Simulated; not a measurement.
# Cs2NaVCl6, r2SCAN: a self-consistent calculation at fixed positions

Program: an electronic-structure code (development build), plane waves with its own PAW datasets. The cell is strained, with displaced atoms. It was generated, and needn't be a real material.

## Input

Lengths are in Å, energies in eV and positions fractional. Keys for the starting density, mixing and convergence are left out.

```yaml
crystal:
  lattice:
    - [-0.177807, 5.199057, 5.441642]
    - [5.093738, -0.065375, 5.329209]
    - [5.124884, 5.117771, -0.096521]
  atoms:
    - { symbol: Cs, position: [0.24996, 0.295831, 0.244078] }
    - { symbol: Cs, position: [0.73814, 0.742493, 0.751501] }
    - { symbol: Na, position: [0.515696, 0.549054, 0.492116] }
    - { symbol: V, position: [0.965495, 0.993997, 0.991281] }
    - { symbol: Cl, position: [0.222175, 0.799997, 0.751399] }
    - { symbol: Cl, position: [0.829236, 0.229563, 0.746784] }
    - { symbol: Cl, position: [0.772436, 0.230066, 0.252548] }
    - { symbol: Cl, position: [0.272795, 0.779494, 0.187163] }
    - { symbol: Cl, position: [0.834208, 0.767527, 0.221976] }
    - { symbol: Cl, position: [0.252344, 0.215001, 0.756706] }
kpoints:
  mp_grid: { grid: [3, 3, 3], shift: [0.5, 0.0, 0.0] }
magnetization:
  spin_polarized: false
scf:
  occupations: { method: fermi_dirac }
  lower_state_search: "off"
hamiltonian:
  pseudopotentials: { kind: paw }
  xc: r2scan
basis:
  ecutwfc: 500
```

## Result

- Free energy: -22295.5298 eV per cell, -2229.5530 eV per atom (its zero depends on the PAW datasets)
- Energy extrapolated to zero smearing: -22295.3608 eV per cell
- Valence electrons: 82
- k-points at the start of the run: 14
- Spin: not polarised

Electrons near each atom are the smooth valence density's integral over a sphere (radii in Å: Cs 1.40, Na 1.40, V 1.40, Cl 1.28). The spheres may overlap, only waves up to 11 Å⁻¹ are summed, and the values aren't ionic charges.

| Atom | Electrons |
|---|---|
| Cs 1 | 6.68 |
| Cs 2 | 6.68 |
| Na 3 | 8.17 |
| V 4 | 12.68 |
| Cl 5 | 6.30 |
| Cl 6 | 6.39 |
| Cl 7 | 6.21 |
| Cl 8 | 6.23 |
| Cl 9 | 6.44 |
| Cl 10 | 6.21 |

Long-wave Fourier components of the smooth valence density, as the integral over the cell of the density times exp(-iG·r), in electrons:

| h k l | d, Å | Re | Im |
|---|---|---|---|
| 1 0 0 | 6.229 | 9.40 | 1.42 |
| 0 0 1 | 6.098 | 7.02 | 0.76 |
| 0 1 0 | 6.059 | 7.90 | 2.81 |
| 1 1 1 | 5.954 | 12.2 | 4.65 |
| 1 1 0 | 5.431 | 17.9 | -1.90 |
| 0 1 1 | 5.194 | 17.7 | 4.85 |
| 1 0 1 | 5.189 | 17.9 | 0.91 |
| 1 0 -1 | 3.829 | 15.9 | -1.34 |
| 2 1 1 | 3.756 | 17.4 | 7.68 |
| 0 1 -1 | 3.748 | 16.2 | -2.40 |
| 1 -1 0 | 3.724 | 16.4 | 3.17 |
| 1 2 1 | 3.682 | 14.4 | -1.83 |
| 1 1 2 | 3.620 | 15.1 | 0.46 |
| 2 1 0 | 3.295 | 1.04 | 8.69 |

This state isn't known to be the ground state.
